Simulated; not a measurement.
# F6Rb2Co, r2SCAN: a self-consistent calculation at fixed positions

Program: an electronic-structure code (development build), plane waves with its own PAW datasets. The cell is a slab in vacuum. It was generated, and needn't be a real material.

## Input

Lengths are in Å, energies in eV and positions fractional. Keys for the starting density, mixing and convergence are left out.

```yaml
crystal:
  lattice:
    - [6.095545, 0.0, 0.0]
    - [0.011875, -6.2339, 0.0]
    - [0.0, 0.0, 20.78008545]
  atoms:
    - { symbol: F, position: [0.410812, 0.991089, 0.48330114] }
    - { symbol: F, position: [0.428556, 0.568105, 0.50044435] }
    - { symbol: F, position: [0.066189, 0.564921, 0.48762031] }
    - { symbol: F, position: [0.993869, 0.97088, 0.47792957] }
    - { symbol: F, position: [0.226549, 0.739501, 0.577331] }
    - { symbol: F, position: [0.253919, 0.788967, 0.40904548] }
    - { symbol: Rb, position: [0.731009, 0.765989, 0.59025058] }
    - { symbol: Rb, position: [0.235691, 0.261434, 0.59095452] }
    - { symbol: Co, position: [0.208764, 0.802453, 0.50813217] }
kpoints:
  mp_grid: { grid: [3, 3, 1], shift: [0.5, 0.5, 0.0] }
magnetization:
  spin_polarized: true
scf:
  occupations: { method: fermi_dirac }
hamiltonian:
  pseudopotentials: { kind: paw }
  xc: r2scan
efield:
  axis: 3
  dipole_correction: true
basis:
  ecutwfc: 500
```

## Result

- Free energy: -16541.8115 eV per cell, -1837.9791 eV per atom (its zero depends on the PAW datasets)
- Energy extrapolated to zero smearing: -16541.7575 eV per cell
- Valence electrons: 77
- k-points at the start of the run: 5
- Spin: collinear
- Total spin moment of the cell: about 1.5 μB

Electrons near each atom are the smooth valence density's integral over a sphere (radii in Å: F 0.96, Rb 1.40, Co 1.39). The spheres may overlap, only waves up to 11 Å⁻¹ are summed, and the values aren't ionic charges. The spin moments are the program's own, from other spheres that don't overlap.

| Atom | Electrons | Spin moment, μB |
|---|---|---|
| F 1 | 6.67 | 0.13 |
| F 2 | 6.66 | -0.07 |
| F 3 | 6.69 | 0.05 |
| F 4 | 6.68 | 0.02 |
| F 5 | 7.05 | 0.04 |
| F 6 | 6.48 | 0.46 |
| Rb 7 | 7.43 | 0.00 |
| Rb 8 | 7.43 | 0.00 |
| Co 9 | 19.62 | 0.51 |

Long-wave Fourier components of the smooth valence density, as its integral over the cell times exp(-iG·r), in electrons:

| h k l | d, Å | Re | Im |
|---|---|---|---|
| 0 0 1 | 20.780 | -71.4 | 7.17 |
| 0 0 2 | 10.390 | 57.2 | -11.1 |
| 0 0 3 | 6.927 | -39.4 | 10.5 |
| 0 1 0 | 6.234 | 7.27 | 34.8 |
| 1 0 0 | 6.096 | 5.59 | -37.0 |
| 0 1 1 | 5.971 | -6.89 | -34.6 |
| 0 1 -1 | 5.971 | -6.89 | -30.9 |
| 1 0 1 | 5.849 | -5.61 | 34.7 |
| 1 0 -1 | 5.849 | -5.27 | 35.0 |
| 0 1 2 | 5.346 | 6.28 | 30.6 |
| 0 1 -2 | 5.346 | 5.47 | 23.8 |
| 1 0 2 | 5.258 | 4.97 | -28.7 |
| 1 0 -2 | 5.258 | 5.05 | -29.6 |
| 0 0 4 | 5.195 | 23.8 | -6.18 |

This state isn't known to be the ground state.
